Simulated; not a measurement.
# Cs2Pd2S8, r2SCAN: a self-consistent calculation at fixed positions

Program: an electronic-structure code (development build), plane waves with its own PAW datasets. The cell is a known structure type with other elements put in, at an estimated volume. It was generated, and needn't be a real material.

## Input

Lengths are in Å, energies in eV and positions fractional. Keys for the starting density, mixing and convergence are left out.

```yaml
crystal:
  lattice:
    - [5.540915, 0.0, 0.0]
    - [-2.567658, 6.923825, 0.0]
    - [-1.13045, -3.013295, 8.766226]
  atoms:
    - { symbol: Cs, position: [0.37517, 0.64348, 0.25853] }
    - { symbol: Cs, position: [0.62483, 0.35652, 0.74147] }
    - { symbol: Pd, position: [0.2537, 0.0084, 0.0099] }
    - { symbol: Pd, position: [0.7463, 0.9916, 0.9901] }
    - { symbol: S, position: [0.0118, 0.0825, 0.8176] }
    - { symbol: S, position: [0.9882, 0.9175, 0.1824] }
    - { symbol: S, position: [0.6742, 0.2811, 0.1364] }
    - { symbol: S, position: [0.3258, 0.7189, 0.8636] }
    - { symbol: S, position: [0.0858, 0.186, 0.3682] }
    - { symbol: S, position: [0.9142, 0.814, 0.6318] }
    - { symbol: S, position: [0.7403, 0.2422, 0.3517] }
    - { symbol: S, position: [0.2597, 0.7578, 0.6483] }
kpoints:
  mp_grid: { grid: [4, 3, 2], shift: [0.5, 0.5, 0.5] }
magnetization:
  spin_polarized: false
scf:
  occupations: { method: fermi_dirac }
  lower_state_search: "off"
hamiltonian:
  pseudopotentials: { kind: paw }
  xc: r2scan
basis:
  ecutwfc: 500
```

## Result

- Free energy: -32594.8745 eV per cell, -2716.2395 eV per atom (its zero depends on the PAW datasets)
- Energy extrapolated to zero smearing: -32594.7522 eV per cell
- Valence electrons: 102
- k-points at the start of the run: 12
- Spin: not polarised

Electrons near each atom are the smooth valence density's integral over a sphere (radii in Å: Cs 1.40, Pd 1.40, S 1.32). The spheres may overlap, only waves up to 11 Å⁻¹ are summed, and the values aren't ionic charges.

| Atom | Electrons |
|---|---|
| Cs 1 | 6.68 |
| Cs 2 | 6.68 |
| Pd 3 | 17.48 |
| Pd 4 | 17.48 |
| S 5 | 5.48 |
| S 6 | 5.48 |
| S 7 | 5.47 |
| S 8 | 5.47 |
| S 9 | 5.45 |
| S 10 | 5.45 |
| S 11 | 5.46 |
| S 12 | 5.46 |

Long-wave Fourier components of the smooth valence density, as its integral over the cell times exp(-iG·r), in electrons:

| h k l | d, Å | Re | Im |
|---|---|---|---|
| 0 0 1 | 8.766 | 31.0 | 0.00 |
| 0 1 0 | 6.548 | 35.3 | 0.00 |
| 0 1 -1 | 6.323 | 39.2 | 0.00 |
| 1 -1 0 | 5.091 | -1.01 | 0.00 |
| 1 0 0 | 5.051 | 3.01 | 0.00 |
| 1 0 -1 | 4.900 | -4.36 | 0.00 |
| 0 1 1 | 4.580 | 23.0 | 0.00 |
| 1 -1 1 | 4.435 | 4.93 | 0.00 |
| 0 0 2 | 4.383 | 8.90 | 0.00 |
| 1 -1 -1 | 4.370 | -4.53 | 0.00 |
| 0 1 -2 | 4.355 | 21.2 | 0.00 |
| 1 0 1 | 3.992 | -3.20 | 0.00 |
| 1 0 -2 | 3.776 | 0.18 | 0.00 |
| 1 1 -1 | 3.590 | 2.71 | 0.00 |

This state isn't known to be the ground state.
